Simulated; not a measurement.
# PbRb2NCl5, LDA with spin-orbit coupling: a self-consistent calculation at fixed positions

Program: an electronic-structure code (development build), plane waves with its own PAW datasets. The cell is a crystal's, with a point defect. It was generated, and needn't be a real material.

## Input

Lengths are in Å, energies in eV and positions fractional. Keys for the starting density, mixing and convergence are left out.

```yaml
crystal:
  lattice:
    - [0.163996, 4.867465, 5.168589]
    - [4.723, 0.017694, 5.314891]
    - [4.7768, 5.067568, -0.036107]
  atoms:
    - { symbol: Pb, position: [0.000545, 0.998676, 0.958428] }
    - { symbol: Rb, position: [0.241851, 0.218949, 0.26303] }
    - { symbol: Rb, position: [0.751435, 0.780319, 0.7559] }
    - { symbol: "N", position: [0.759548, 0.194502, 0.276323] }
    - { symbol: Cl, position: [0.218358, 0.79337, 0.226068] }
    - { symbol: Cl, position: [0.177563, 0.769089, 0.768459] }
    - { symbol: Cl, position: [0.726248, 0.265763, 0.743198] }
    - { symbol: Cl, position: [0.211417, 0.280936, 0.716999] }
    - { symbol: Cl, position: [0.720686, 0.755371, 0.230792] }
kpoints:
  mp_grid: { grid: [3, 3, 3], shift: [0.5, 0.5, 0.5] }
magnetization:
  noncollinear: true
  spin_orbit: true
scf:
  occupations: { method: fermi_dirac, width: 0.1315 }
hamiltonian:
  pseudopotentials: { kind: paw_fr }
  xc: lda
basis:
  ecutwfc: 420
```

## Result

- Free energy: -23577.9406 eV per cell, -2619.7712 eV per atom (its zero depends on the PAW datasets)
- Energy extrapolated to zero smearing: -23577.7680 eV per cell
- Valence electrons: 72
- k-points at the start of the run: 14
- Spin: spinor wavefunctions, with every site's spin moment under 0.01 μB

Electrons near each atom are the smooth valence density's integral over a sphere (radii in Å: Pb 1.40, Rb 1.40, N 1.02, Cl 1.28). The spheres may overlap, only waves up to 11 Å⁻¹ are summed, and the values aren't ionic charges.

| Atom | Electrons |
|---|---|
| Pb 1 | 12.58 |
| Rb 2 | 7.44 |
| Rb 3 | 7.45 |
| N 4 | 4.17 |
| Cl 5 | 6.18 |
| Cl 6 | 6.59 |
| Cl 7 | 6.21 |
| Cl 8 | 6.16 |
| Cl 9 | 6.16 |

Long-wave Fourier components of the smooth valence density, as its integral over the cell times exp(-iG·r), in electrons:

| h k l | d, Å | Re | Im |
|---|---|---|---|
| 0 0 1 | 5.820 | 10.7 | 4.19 |
| 1 1 1 | 5.777 | 7.24 | 4.26 |
| 0 1 0 | 5.721 | 16.2 | 1.46 |
| 1 0 0 | 5.512 | 14.9 | -0.39 |
| 1 1 0 | 5.256 | 7.33 | 1.57 |
| 1 0 1 | 4.952 | 6.39 | 5.17 |
| 0 1 1 | 4.663 | 9.68 | 3.51 |
| 0 1 -1 | 3.672 | 9.35 | 5.13 |
| 2 1 1 | 3.541 | 9.13 | -1.20 |
| 1 2 1 | 3.530 | 9.90 | -2.17 |
| 1 1 2 | 3.476 | 8.56 | 5.07 |
| 1 0 -1 | 3.448 | 10.7 | -3.86 |
| 1 -1 0 | 3.320 | 11.0 | -0.93 |
| 1 2 0 | 3.153 | 7.51 | 0.71 |

A later search on this cell and these settings reached a lower state, so the state above isn't the ground state.
